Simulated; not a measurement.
# Zn3Pt2Tm, r2SCAN: a self-consistent calculation at fixed positions

Program: an electronic-structure code (development build), plane waves with its own PAW datasets. The cell is a known structure type with other elements put in, then strained and with its atoms displaced. It was generated, and needn't be a real material.

## Input

Lengths are in Å, energies in eV and positions fractional. Keys for the starting density, mixing and convergence are left out.

```yaml
crystal:
  lattice:
    - [2.566007, 4.465077, 0.011238]
    - [-2.553992, 4.45814, 0.007097]
    - [0.003306, 0.00845, 4.085145]
  atoms:
    - { symbol: Zn, position: [0.501416, 0.495242, 0.502767], spin: 0.0 }
    - { symbol: Zn, position: [0.508507, 0.000186, 0.499466], spin: 0.0 }
    - { symbol: Zn, position: [0.005225, 0.493321, 0.503825], spin: 0.0 }
    - { symbol: Pt, position: [0.339154, 0.333377, 0.988683], spin: 0.0 }
    - { symbol: Pt, position: [0.660509, 0.666465, 0.995277], spin: 0.0 }
    - { symbol: Tm, position: [0.002562, 0.995456, 0.010545], spin: 2.0 }
kpoints:
  mp_grid: { grid: [4, 4, 5], shift: [0.5, 0.0, 0.5] }
magnetization:
  spin_polarized: true
scf:
  occupations: { method: fermi_dirac, width: 0.021 }
hamiltonian:
  pseudopotentials: { kind: paw }
  xc: r2scan
basis:
  ecutwfc: 500
```

## Result

- Free energy: -47977.5757 eV per cell, -7996.2626 eV per atom (its zero depends on the PAW datasets)
- Energy extrapolated to zero smearing: -47977.5720 eV per cell
- Valence electrons: 95
- k-points at the start of the run: 40
- Spin: collinear
- Total spin moment of the cell: about 1.5 μB

Electrons near each atom are the smooth valence density's integral over a sphere (radii in Å: Zn 1.40, Pt 1.40, Tm 1.40). The spheres may overlap, only waves up to 11 Å⁻¹ are summed, and the values aren't ionic charges. The spin moments are the program's own, from other spheres that don't overlap.

| Atom | Electrons | Spin moment, μB |
|---|---|---|
| Zn 1 | 11.88 | 0.00 |
| Zn 2 | 11.85 | -0.01 |
| Zn 3 | 11.82 | -0.01 |
| Pt 4 | 17.32 | -0.02 |
| Pt 5 | 17.31 | -0.02 |
| Tm 6 | 20.87 | 1.64 |

Long-wave Fourier components of the smooth valence density, as its integral over the cell times exp(-iG·r), in electrons:

| h k l | d, Å | Re | Im |
|---|---|---|---|
| 1 1 0 | 4.462 | -4.52 | 0.88 |
| 1 0 0 | 4.446 | -6.39 | -0.02 |
| 0 1 0 | 4.436 | -5.48 | -0.20 |
| 0 0 1 | 4.085 | 16.3 | 0.55 |
| 1 1 1 | 3.019 | 13.6 | -1.99 |
| 1 0 1 | 3.013 | 12.9 | -2.04 |
| 1 1 -1 | 3.007 | 14.4 | 1.17 |
| 0 1 1 | 3.006 | 13.7 | -0.88 |
| 0 1 -1 | 3.004 | 12.8 | 3.05 |
| 1 0 -1 | 3.003 | 12.2 | 1.04 |
| 2 1 0 | 2.575 | 24.9 | -0.74 |
| 1 2 0 | 2.569 | 24.9 | 1.05 |
| 1 -1 0 | 2.560 | 24.8 | 0.06 |
| 2 2 0 | 2.231 | 24.9 | -0.05 |

This state isn't known to be the ground state. An open f shell has many self-consistent states, and a run often ends in a higher one.
